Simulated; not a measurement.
# HgP, LDA with spin-orbit coupling: a self-consistent calculation at fixed positions

Program: an electronic-structure code (development build), plane waves with its own PAW datasets. The cell is a known structure type with other elements put in, then strained and with its atoms displaced. It was generated, and needn't be a real material.

## Input

Lengths are in Å, energies in eV and positions fractional. Keys for the starting density, mixing and convergence are left out.

```yaml
crystal:
  lattice:
    - [-0.014707, 2.747881, 2.823194]
    - [2.717029, -0.032079, 2.840566]
    - [2.662143, 2.710368, 0.022806]
  atoms:
    - { symbol: Hg, position: [0.004721, 0.042371, 0.043366] }
    - { symbol: P, position: [0.586394, 0.489163, 0.466399] }
kpoints:
  mp_grid: { grid: [6, 6, 6], shift: [0.0, 0.5, 0.0] }
magnetization:
  noncollinear: true
  spin_orbit: true
scf:
  occupations: { method: fermi_dirac }
hamiltonian:
  pseudopotentials: { kind: paw_fr }
  xc: lda
basis:
  ecutwfc: 420
```

## Result

- Free energy: -14286.4839 eV per cell, -7143.2420 eV per atom (its zero depends on the PAW datasets)
- Energy extrapolated to zero smearing: -14286.4654 eV per cell
- Valence electrons: 25
- k-points at the start of the run: 108
- Spin: spinor wavefunctions, with every site's spin moment under 0.01 μB

Electrons near each atom are the smooth valence density's integral over a sphere (radii in Å: Hg 1.40, P 1.39). The spheres may overlap, only waves up to 11 Å⁻¹ are summed, and the values aren't ionic charges.

| Atom | Electrons |
|---|---|
| Hg 1 | 18.69 |
| P 2 | 4.34 |

Long-wave Fourier components of the smooth valence density, as its integral over the cell times exp(-iG·r), in electrons:

| h k l | d, Å | Re | Im |
|---|---|---|---|
| 0 1 0 | 3.220 | 10.7 | -3.60 |
| 1 0 0 | 3.193 | 11.4 | 0.62 |
| 1 1 1 | 3.168 | 9.10 | -6.50 |
| 0 0 1 | 3.133 | 10.6 | -3.87 |
| 1 1 0 | 2.820 | 12.6 | -4.09 |
| 1 0 1 | 2.744 | 12.2 | -3.86 |
| 0 1 1 | 2.696 | 10.9 | -5.48 |
| 2 1 1 | 1.969 | 6.40 | -4.43 |
| 0 1 -1 | 1.965 | 7.76 | 0.01 |
| 1 2 1 | 1.963 | 5.26 | -5.61 |
| 1 -1 0 | 1.948 | 7.37 | 1.61 |
| 1 0 -1 | 1.935 | 7.25 | 1.62 |
| 1 1 2 | 1.899 | 4.88 | -5.29 |
| 1 2 0 | 1.699 | 4.84 | -3.10 |

This state isn't known to be the ground state.
